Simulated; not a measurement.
# Pd3YbB, PBE +U: a self-consistent calculation at fixed positions

Program: an electronic-structure code (development build), plane waves with its own PAW datasets. The cell matches entry 1511301 of the Crystallography Open Database, at 1.045 times its volume per atom.

## Input

Lengths are in Å, energies in eV and positions fractional. Keys for the starting density, mixing and convergence are left out.

```yaml
crystal:
  lattice:
    - [4.14785304, 0.0, 0.0]
    - [0.0, 4.14785304, 0.0]
    - [0.0, 0.0, 4.14785304]
  atoms:
    - { symbol: Pd, position: [0.0, 0.5, 0.5] }
    - { symbol: Pd, position: [0.5, 0.0, 0.5] }
    - { symbol: Pd, position: [0.5, 0.5, 0.0] }
    - { symbol: Yb, position: [0.0, 0.0, 0.0] }
    - { symbol: B, position: [0.5, 0.5, 0.5] }
kpoints:
  mp_grid: { grid: [4, 4, 4], shift: [0.5, 0.5, 0.5] }
magnetization:
  spin_polarized: true
scf:
  occupations: { method: fermi_dirac }
hamiltonian:
  pseudopotentials: { kind: paw }
  xc: pbe
  hubbard:
    projectors: all-electron-ortho-atomic
    sites: [{ species: Yb, l: f, u_eff: 5.33 }]
basis:
  ecutwfc: 420
```

## Result

- Free energy: -34871.4562 eV per cell, -6974.2912 eV per atom (its zero depends on the PAW datasets)
- Energy extrapolated to zero smearing: -34871.4177 eV per cell
- Valence electrons: 81
- k-points at the start of the run: 32 (the crystal's symmetry wasn't imposed)
- Spin: collinear, with every site's spin moment under 0.01 μB

Electrons near each atom are the smooth valence density's integral over a sphere (radii in Å: Pd 1.40, Yb 1.40, B 1.15). The spheres may overlap, only waves up to 11 Å⁻¹ are summed, and the values aren't ionic charges.

| Atom | Electrons |
|---|---|
| Pd 1 | 17.63 |
| Pd 2 | 17.63 |
| Pd 3 | 17.63 |
| Yb 4 | 22.32 |
| B 5 | 3.44 |

Eigenvalues of the Hubbard occupation matrices (spin up; spin down):

- Yb 4 4f: 0.99 0.99 0.99 1.00 1.00 1.00 1.00; 0.99 0.99 0.99 1.00 1.00 1.00 1.00

Long-wave Fourier components of the smooth valence density, as its integral over the cell times exp(-iG·r), in electrons:

| h k l | d, Å | Re | Im |
|---|---|---|---|
| 0 0 1 | 4.148 | 3.17 | 0.00 |
| 0 1 0 | 4.148 | 3.17 | 0.00 |
| 1 0 0 | 4.148 | 3.17 | 0.00 |
| 0 1 1 | 2.933 | 6.19 | 0.00 |
| 0 1 -1 | 2.933 | 6.19 | 0.00 |
| 1 0 1 | 2.933 | 6.19 | 0.00 |
| 1 0 -1 | 2.933 | 6.19 | 0.00 |
| 1 1 0 | 2.933 | 6.19 | 0.00 |
| 1 -1 0 | 2.933 | 6.19 | 0.00 |
| 1 1 1 | 2.395 | 41.4 | 0.00 |
| 1 1 -1 | 2.395 | 41.4 | 0.00 |
| 1 -1 1 | 2.395 | 41.4 | 0.00 |
| 1 -1 -1 | 2.395 | 41.4 | 0.00 |
| 0 0 2 | 2.074 | 36.3 | 0.00 |

This state isn't known to be the ground state.
